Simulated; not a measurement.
# GeLuIn, r2SCAN0: a self-consistent calculation at fixed positions

Program: an electronic-structure code (development build), plane waves with its own PAW datasets. The cell is a known structure type with other elements put in, then strained and with its atoms displaced. It was generated, and needn't be a real material.

## Input

Lengths are in Å, energies in eV and positions fractional. Keys for the starting density, mixing and convergence are left out.

```yaml
crystal:
  lattice:
    - [0.031267, 3.413562, 3.353314]
    - [3.372043, 0.003089, 3.381492]
    - [3.386347, 3.456044, -0.011215]
  atoms:
    - { symbol: Ge, position: [0.504585, 0.514085, 0.498235] }
    - { symbol: Lu, position: [0.76427, 0.747027, 0.741479] }
    - { symbol: In, position: [0.24552, 0.224949, 0.261643] }
kpoints:
  mp_grid: { grid: [3, 3, 3], shift: [0, 0, 0] }
magnetization:
  spin_polarized: false
scf:
  occupations: { method: gaussian, width: 0.0212 }
hamiltonian:
  pseudopotentials: { kind: paw }
  xc: r2scan0
basis:
  ecutwfc: 500
```

## Result

The hybrid ran on the mesh above. Its free energy and density were then corrected to a 5×5×5 mesh, by adding the change that an r2SCAN run showed between the two meshes.

- Free energy: -24653.0806 eV per cell, -8217.6935 eV per atom (its zero depends on the PAW datasets)
- Valence electrons: 52
- k-points at the start of the run: 14
- Spin: not polarised

Electrons near each atom are the smooth valence density's integral over a sphere (radii in Å: Ge 1.40, Lu 1.40, In 1.40). The spheres may overlap, only waves up to 11 Å⁻¹ are summed, and the values aren't ionic charges.

| Atom | Electrons |
|---|---|
| Ge 1 | 13.03 |
| Lu 2 | 22.74 |
| In 3 | 11.45 |

Long-wave Fourier components of the smooth valence density, as its integral over the cell times exp(-iG·r), in electrons:

| h k l | d, Å | Re | Im |
|---|---|---|---|
| 0 0 1 | 3.939 | -12.8 | 10.2 |
| 1 1 1 | 3.923 | -12.3 | -9.15 |
| 0 1 0 | 3.918 | -9.91 | 11.4 |
| 1 0 0 | 3.875 | -8.98 | 10.5 |
| 1 0 1 | 3.433 | -16.3 | 0.86 |
| 1 1 0 | 3.373 | -16.0 | -1.46 |
| 0 1 1 | 3.363 | -16.1 | -2.83 |
| 0 1 -1 | 2.420 | 29.2 | 0.03 |
| 1 1 2 | 2.419 | 29.3 | -0.02 |
| 2 1 1 | 2.392 | 28.8 | -1.86 |
| 1 2 1 | 2.388 | 28.7 | 0.00 |
| 1 -1 0 | 2.386 | 28.9 | -1.86 |
| 1 0 -1 | 2.376 | 28.7 | -1.82 |
| 1 0 2 | 2.076 | -6.62 | -8.08 |

This state isn't known to be the ground state.
